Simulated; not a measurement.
# Hg3Eu3N6, PBE: a self-consistent calculation at fixed positions

Program: an electronic-structure code (development build), plane waves with its own PAW datasets. The cell is a known structure type with other elements put in, then strained and with its atoms displaced. It was generated, and needn't be a real material.

## Input

Lengths are in Å, energies in eV and positions fractional. Keys for the starting density, mixing and convergence are left out.

```yaml
crystal:
  lattice:
    - [3.966659, 0.056194, 0.113399]
    - [-1.934663, 3.28241, -0.08149]
    - [0.561819, -0.141819, 18.99914]
  atoms:
    - { symbol: Hg, position: [0.366627, 0.987584, 0.665486] }
    - { symbol: Hg, position: [0.955938, 0.317289, 0.33619] }
    - { symbol: Hg, position: [0.61514, 0.655022, 0.996704] }
    - { symbol: Eu, position: [0.400348, 0.004395, 0.164451] }
    - { symbol: Eu, position: [0.995633, 0.390825, 0.835943] }
    - { symbol: Eu, position: [0.622954, 0.58584, 0.507001] }
    - { symbol: "N", position: [0.683626, 0.699485, 0.102133] }
    - { symbol: "N", position: [0.344509, 0.994934, 0.780588] }
    - { symbol: "N", position: [0.961696, 0.35744, 0.430216] }
    - { symbol: "N", position: [0.611872, 0.614796, 0.892203] }
    - { symbol: "N", position: [0.979134, 0.40239, 0.230309] }
    - { symbol: "N", position: [0.382093, 0.008266, 0.560225] }
kpoints:
  mp_grid: { grid: [5, 5, 1], shift: [0.0, 0.0, 0.5] }
magnetization:
  spin_polarized: false
scf:
  occupations: { method: fermi_dirac }
  lower_state_search: "off"
hamiltonian:
  pseudopotentials: { kind: paw }
  xc: pbe
basis:
  ecutwfc: 420
```

## Result

- Free energy: -70024.5461 eV per cell, -5835.3788 eV per atom (its zero depends on the PAW datasets)
- Energy extrapolated to zero smearing: -70023.4877 eV per cell
- Valence electrons: 141
- k-points at the start of the run: 13
- Spin: not polarised

Electrons near each atom are the smooth valence density's integral over a sphere (radii in Å: Hg 1.40, Eu 1.40, N 1.02). The spheres may overlap, only waves up to 11 Å⁻¹ are summed, and the values aren't ionic charges.

| Atom | Electrons |
|---|---|
| Hg 1 | 18.70 |
| Hg 2 | 19.12 |
| Hg 3 | 18.84 |
| Eu 4 | 14.73 |
| Eu 5 | 14.77 |
| Eu 6 | 14.79 |
| N 7 | 4.72 |
| N 8 | 4.64 |
| N 9 | 4.91 |
| N 10 | 4.76 |
| N 11 | 4.68 |
| N 12 | 4.80 |

Long-wave Fourier components of the smooth valence density, as its integral over the cell times exp(-iG·r), in electrons:

| h k l | d, Å | Re | Im |
|---|---|---|---|
| 0 0 1 | 18.974 | 0.32 | 1.03 |
| 0 0 2 | 9.487 | 1.42 | 0.76 |
| 0 0 3 | 6.324 | -1.46 | 2.48 |
| 0 0 4 | 4.743 | -4.18 | -2.11 |
| 0 0 5 | 3.795 | 1.60 | 3.14 |
| 1 0 0 | 3.443 | -13.9 | 5.78 |
| 1 0 1 | 3.414 | 3.46 | -4.99 |
| 1 0 -1 | 3.363 | -19.0 | 19.9 |
| 1 -1 0 | 3.355 | -15.5 | 0.72 |
| 1 -1 1 | 3.337 | 26.8 | 6.92 |
| 0 1 0 | 3.309 | -8.09 | -0.70 |
| 1 0 2 | 3.282 | -39.6 | 61.8 |
| 1 -1 -1 | 3.272 | 1.27 | 4.27 |
| 0 1 -1 | 3.269 | 3.68 | 7.39 |

This state isn't known to be the ground state.
